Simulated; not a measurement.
# TiS2Cr, B3LYP: a self-consistent calculation at fixed positions

Program: an electronic-structure code (development build), plane waves with its own PAW datasets. The cell is a known structure type with other elements put in, then strained and with its atoms displaced. It was generated, and needn't be a real material.

## Input

Lengths are in Å, energies in eV and positions fractional. Keys for the starting density, mixing and convergence are left out.

```yaml
crystal:
  lattice:
    - [3.372439, 0.008684, 0.005]
    - [-1.678699, 2.899383, 0.00349]
    - [-1.673387, 0.977847, 6.937044]
  atoms:
    - { symbol: Ti, position: [0.160754, 0.798382, 0.516478], spin: 1.0 }
    - { symbol: S, position: [0.394677, 0.616155, 0.169396] }
    - { symbol: Cr, position: [0.011642, 0.000439, 0.016701], spin: -3.0 }
    - { symbol: S, position: [0.582746, 0.373394, 0.823039] }
kpoints:
  mp_grid: { grid: [6, 6, 3], shift: [0, 0, 0] }
magnetization:
  spin_polarized: true
scf:
  occupations: { method: gaussian, width: 0.0127 }
hamiltonian:
  pseudopotentials: { kind: paw }
  xc: b3lyp
basis:
  ecutwfc: 420
```

## Result

- Free energy: -7703.3893 eV per cell, -1925.8473 eV per atom (its zero depends on the PAW datasets)
- Energy extrapolated to zero smearing: -7703.3893 eV per cell
- Valence electrons: 38
- k-points at the start of the run: 56
- Spin: collinear
- Total spin moment of the cell: about -2.0 μB

Electrons near each atom are the smooth valence density's integral over a sphere (radii in Å: Ti 1.40, S 1.32, Cr 1.40). The spheres may overlap, only waves up to 11 Å⁻¹ are summed, and the values aren't ionic charges. The spin moments are the program's own, from other spheres that don't overlap.

| Atom | Electrons | Spin moment, μB |
|---|---|---|
| Ti 1 | 10.49 | 0.98 |
| S 2 | 5.74 | 0.02 |
| Cr 3 | 14.01 | -2.54 |
| S 4 | 5.60 | -0.01 |

Long-wave Fourier components of the smooth valence density, as its integral over the cell times exp(-iG·r), in electrons:

| h k l | d, Å | Re | Im |
|---|---|---|---|
| 0 0 1 | 6.938 | 6.87 | -0.11 |
| 0 0 2 | 3.469 | 14.2 | -3.98 |
| 1 0 0 | 2.896 | 8.75 | -6.88 |
| 1 -1 -1 | 2.882 | 9.34 | 5.97 |
| 0 1 0 | 2.874 | 7.69 | 6.47 |
| 1 0 -1 | 2.811 | 5.21 | 5.65 |
| 1 -1 0 | 2.803 | 5.48 | -5.74 |
| 0 1 1 | 2.800 | 7.45 | -7.11 |
| 1 0 1 | 2.553 | 1.99 | 3.78 |
| 1 -1 -2 | 2.539 | 1.63 | -4.28 |
| 0 1 -1 | 2.531 | 3.36 | -5.28 |
| 1 0 -2 | 2.387 | 15.0 | -3.08 |
| 0 1 2 | 2.386 | 13.8 | 3.71 |
| 1 -1 1 | 2.385 | 15.2 | 2.86 |

This state isn't known to be the ground state. A hybrid can settle in a wrong state on a partly filled d or f shell, so these values are doubtful.
